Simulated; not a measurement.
# SrTiSi2O6, BLYP +U: a self-consistent calculation at fixed positions

Program: an electronic-structure code (development build), plane waves with its own PAW datasets. The cell is a known structure type with other elements put in, then strained and with its atoms displaced. It was generated, and needn't be a real material.

## Input

Lengths are in Å, energies in eV and positions fractional. Keys for the starting density, mixing and convergence are left out.

```yaml
crystal:
  lattice:
    - [2.643471, 4.579138, -0.003467]
    - [-2.640589, 4.577474, 0.011471]
    - [-2.657799, 1.530293, 5.726548]
  atoms:
    - { symbol: Sr, position: [0.003623, 0.996955, 0.996042] }
    - { symbol: Ti, position: [0.504342, 0.994408, 0.499704] }
    - { symbol: Si, position: [0.760785, 0.479284, 0.29474] }
    - { symbol: Si, position: [0.235065, 0.526791, 0.701314] }
    - { symbol: O, position: [0.07753, 0.284884, 0.29667] }
    - { symbol: O, position: [0.643646, 0.784762, 0.294097] }
    - { symbol: O, position: [0.574905, 0.345425, 0.29506] }
    - { symbol: O, position: [0.917898, 0.71171, 0.706331] }
    - { symbol: O, position: [0.364268, 0.211829, 0.699726] }
    - { symbol: O, position: [0.41967, 0.660569, 0.711476] }
kpoints:
  mp_grid: { grid: [4, 5, 3], shift: [0.0, 0.0, 0.0] }
magnetization:
  spin_polarized: false
scf:
  occupations: { method: tetrahedron }
  lower_state_search: "off"
hamiltonian:
  pseudopotentials: { kind: paw }
  xc: blyp
  hubbard: { projectors: atomic, sites: [{ species: Ti, l: d, u_eff: 6.79 }] }
basis:
  ecutwfc: 420
```

## Result

- Free energy: -10756.7342 eV per cell, -1075.6734 eV per atom (its zero depends on the PAW datasets)
- Valence electrons: 66
- k-points at the start of the run: 31
- Spin: not polarised

Electrons near each atom are the smooth valence density's integral over a sphere (radii in Å: Sr 1.40, Ti 1.40, Si 1.40, O 0.95). The spheres may overlap, only waves up to 11 Å⁻¹ are summed, and the values aren't ionic charges.

| Atom | Electrons |
|---|---|
| Sr 1 | 7.88 |
| Ti 2 | 11.75 |
| Si 3 | 9.08 |
| Si 4 | 8.68 |
| O 5 | 5.98 |
| O 6 | 6.04 |
| O 7 | 5.98 |
| O 8 | 5.99 |
| O 9 | 5.99 |
| O 10 | 5.97 |

Eigenvalues of the Hubbard occupation matrices (for one spin):

- Ti 2 3d: 0.11 0.12 0.34 0.34 0.83

Long-wave Fourier components of the smooth valence density, as its integral over the cell times exp(-iG·r), in electrons:

| h k l | d, Å | Re | Im |
|---|---|---|---|
| 0 0 1 | 5.718 | -13.5 | 0.15 |
| 0 1 1 | 4.427 | -9.37 | 0.51 |
| 1 1 0 | 4.421 | -9.85 | -0.17 |
| 1 0 0 | 4.419 | -9.32 | 0.25 |
| 1 0 -1 | 4.045 | 5.51 | -0.32 |
| 1 1 1 | 4.042 | 6.54 | 0.05 |
| 0 1 0 | 4.027 | 5.60 | 0.60 |
| 0 1 2 | 3.138 | 22.6 | -0.27 |
| 1 1 -1 | 3.127 | 23.0 | -0.18 |
| 1 0 1 | 3.123 | 22.9 | -0.23 |
| 0 0 2 | 2.859 | -12.7 | 0.41 |
| 1 0 -2 | 2.751 | 6.40 | -0.42 |
| 1 1 2 | 2.748 | 6.49 | 0.77 |
| 0 1 -1 | 2.737 | 5.99 | -0.03 |

A later search on this cell and these settings reached a state 1.3 meV per atom lower, so the state above isn't the ground state.
